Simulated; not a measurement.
# O4Na2Mn2, PBE +U: a self-consistent calculation at fixed positions

Program: an electronic-structure code (development build), plane waves with its own PAW datasets. The cell matches entry 1527919 of the Crystallography Open Database, at 0.975 times its volume per atom.

## Input

Lengths are in Å, energies in eV and positions fractional. Keys for the starting density, mixing and convergence are left out.

```yaml
crystal:
  lattice:
    - [4.72935179, 0.0, 0.0]
    - [0.0, 2.82769629, 0.0]
    - [0.0, 0.0, 6.25622846]
  atoms:
    - { symbol: O, position: [0.25, 0.75, 0.875] }
    - { symbol: O, position: [0.75, 0.25, 0.125] }
    - { symbol: Na, position: [0.25, 0.25, 0.125] }
    - { symbol: Na, position: [0.75, 0.75, 0.875] }
    - { symbol: Mn, position: [0.25, 0.25, 0.625] }
    - { symbol: Mn, position: [0.75, 0.75, 0.375] }
    - { symbol: O, position: [0.25, 0.75, 0.375] }
    - { symbol: O, position: [0.75, 0.25, 0.625] }
kpoints:
  mp_grid: { grid: [4, 6, 3], shift: [0.5, 0.0, 0.5] }
magnetization:
  spin_polarized: true
scf:
  occupations: { method: fermi_dirac }
hamiltonian:
  pseudopotentials: { kind: paw }
  xc: pbe
  hubbard:
    projectors: all-electron-ortho-atomic
    sites: [{ species: Mn, l: d, u_eff: 1.39 }]
basis:
  ecutwfc: 420
```

## Result

- Free energy: -13040.1205 eV per cell, -1630.0151 eV per atom (its zero depends on the PAW datasets)
- Energy extrapolated to zero smearing: -13040.1082 eV per cell
- Valence electrons: 72
- k-points at the start of the run: 36 (the crystal's symmetry wasn't imposed)
- Spin: collinear
- Total spin moment of the cell: about 0.0 μB

Electrons near each atom are the smooth valence density's integral over a sphere (radii in Å: O 0.95, Na 1.40, Mn 1.40). The spheres may overlap, only waves up to 11 Å⁻¹ are summed, and the values aren't ionic charges. The spin moments are the program's own, from other spheres that don't overlap.

| Atom | Electrons | Spin moment, μB |
|---|---|---|
| O 1 | 5.61 | -0.07 |
| O 2 | 5.61 | 0.07 |
| Na 3 | 8.98 | 0.00 |
| Na 4 | 8.98 | 0.00 |
| Mn 5 | 14.28 | 3.51 |
| Mn 6 | 14.28 | -3.51 |
| O 7 | 5.64 | -0.10 |
| O 8 | 5.64 | 0.10 |

Long-wave Fourier components of the smooth valence density, as its integral over the cell times exp(-iG·r), in electrons:

| h k l | d, Å | Re | Im |
|---|---|---|---|
| 0 0 1 | 6.256 | -7.29 | 0.00 |
| 1 0 1 | 3.773 | 5.96 | 0.00 |
| 1 0 -1 | 3.773 | -5.96 | 0.00 |
| 1 0 2 | 2.609 | -15.1 | 0.00 |
| 1 0 -2 | 2.609 | 15.1 | 0.00 |
| 0 1 1 | 2.577 | 4.26 | 0.00 |
| 0 1 -1 | 2.577 | -4.26 | 0.00 |
| 1 1 0 | 2.427 | -14.7 | 0.00 |
| 1 -1 0 | 2.427 | 14.7 | 0.00 |
| 2 0 0 | 2.365 | -44.0 | 0.00 |
| 1 1 1 | 2.263 | 3.70 | 0.00 |
| 1 1 -1 | 2.263 | 3.70 | 0.00 |
| 1 -1 1 | 2.263 | -3.70 | 0.00 |
| 1 -1 -1 | 2.263 | -3.70 | 0.00 |

This state isn't known to be the ground state.
